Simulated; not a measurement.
# Lu4In4Pd4, r2SCAN with spin-orbit coupling: a self-consistent calculation at fixed positions

Program: an electronic-structure code (development build), plane waves with its own PAW datasets. The cell is a known structure type with other elements put in, at an estimated volume. It was generated, and needn't be a real material.

## Input

Lengths are in Å, energies in eV and positions fractional. Keys for the starting density, mixing and convergence are left out.

```yaml
crystal:
  lattice:
    - [7.003494, 0.0, 0.0]
    - [0.0, 4.191342, 0.0]
    - [0.0, 0.0, 8.605482]
  atoms:
    - { symbol: Lu, position: [0.03837, 0.25, 0.82488] }
    - { symbol: Lu, position: [0.46163, 0.75, 0.32488] }
    - { symbol: Lu, position: [0.53837, 0.25, 0.67512] }
    - { symbol: Lu, position: [0.96163, 0.75, 0.17512] }
    - { symbol: In, position: [0.14215, 0.25, 0.44103] }
    - { symbol: In, position: [0.35785, 0.75, 0.94103] }
    - { symbol: In, position: [0.64215, 0.25, 0.05897] }
    - { symbol: In, position: [0.85785, 0.75, 0.55897] }
    - { symbol: Pd, position: [0.74589, 0.25, 0.36541] }
    - { symbol: Pd, position: [0.75411, 0.75, 0.86541] }
    - { symbol: Pd, position: [0.24589, 0.25, 0.13459] }
    - { symbol: Pd, position: [0.25411, 0.75, 0.63459] }
kpoints:
  mp_grid: { grid: [3, 4, 2], shift: [0.5, 0.0, 0.0] }
magnetization:
  noncollinear: true
  spin_orbit: true
scf:
  occupations: { method: fermi_dirac, width: 0.1057 }
hamiltonian:
  pseudopotentials: { kind: paw_fr }
  xc: r2scan
basis:
  ecutwfc: 500
```

## Result

- Free energy: -109208.1685 eV per cell, -9100.6807 eV per atom (its zero depends on the PAW datasets)
- Energy extrapolated to zero smearing: -109208.0498 eV per cell
- Valence electrons: 224
- k-points at the start of the run: 12
- Spin: spinor wavefunctions, with every site's spin moment under 0.01 μB

Electrons near each atom are the smooth valence density's integral over a sphere (radii in Å: Lu 1.40, In 1.40, Pd 1.40). The spheres may overlap, only waves up to 11 Å⁻¹ are summed, and the values aren't ionic charges.

| Atom | Electrons |
|---|---|
| Lu 1 | 22.80 |
| Lu 2 | 22.80 |
| Lu 3 | 22.80 |
| Lu 4 | 22.80 |
| In 5 | 11.62 |
| In 6 | 11.62 |
| In 7 | 11.62 |
| In 8 | 11.62 |
| Pd 9 | 17.45 |
| Pd 10 | 17.45 |
| Pd 11 | 17.45 |
| Pd 12 | 17.45 |

Long-wave Fourier components of the smooth valence density, as the integral over the cell of the density times exp(-iG·r), in electrons:

| h k l | d, Å | Re | Im |
|---|---|---|---|
| 1 0 1 | 5.432 | 14.3 | 0.00 |
| 1 0 -1 | 5.432 | 14.3 | 0.00 |
| 0 0 2 | 4.303 | -26.0 | 0.00 |
| 0 1 1 | 3.768 | 14.7 | 0.00 |
| 0 1 -1 | 3.768 | -14.7 | 0.00 |
| 1 0 2 | 3.666 | -19.9 | 0.00 |
| 1 0 -2 | 3.666 | 19.9 | 0.00 |
| 2 0 0 | 3.502 | 6.36 | 0.00 |
| 1 1 1 | 3.318 | -17.2 | 0.00 |
| 1 1 -1 | 3.318 | -17.2 | 0.00 |
| 1 -1 1 | 3.318 | 17.2 | 0.00 |
| 1 -1 -1 | 3.318 | 17.2 | 0.00 |
| 2 0 1 | 3.244 | 16.2 | 0.00 |
| 2 0 -1 | 3.244 | -16.2 | 0.00 |

This state isn't known to be the ground state.
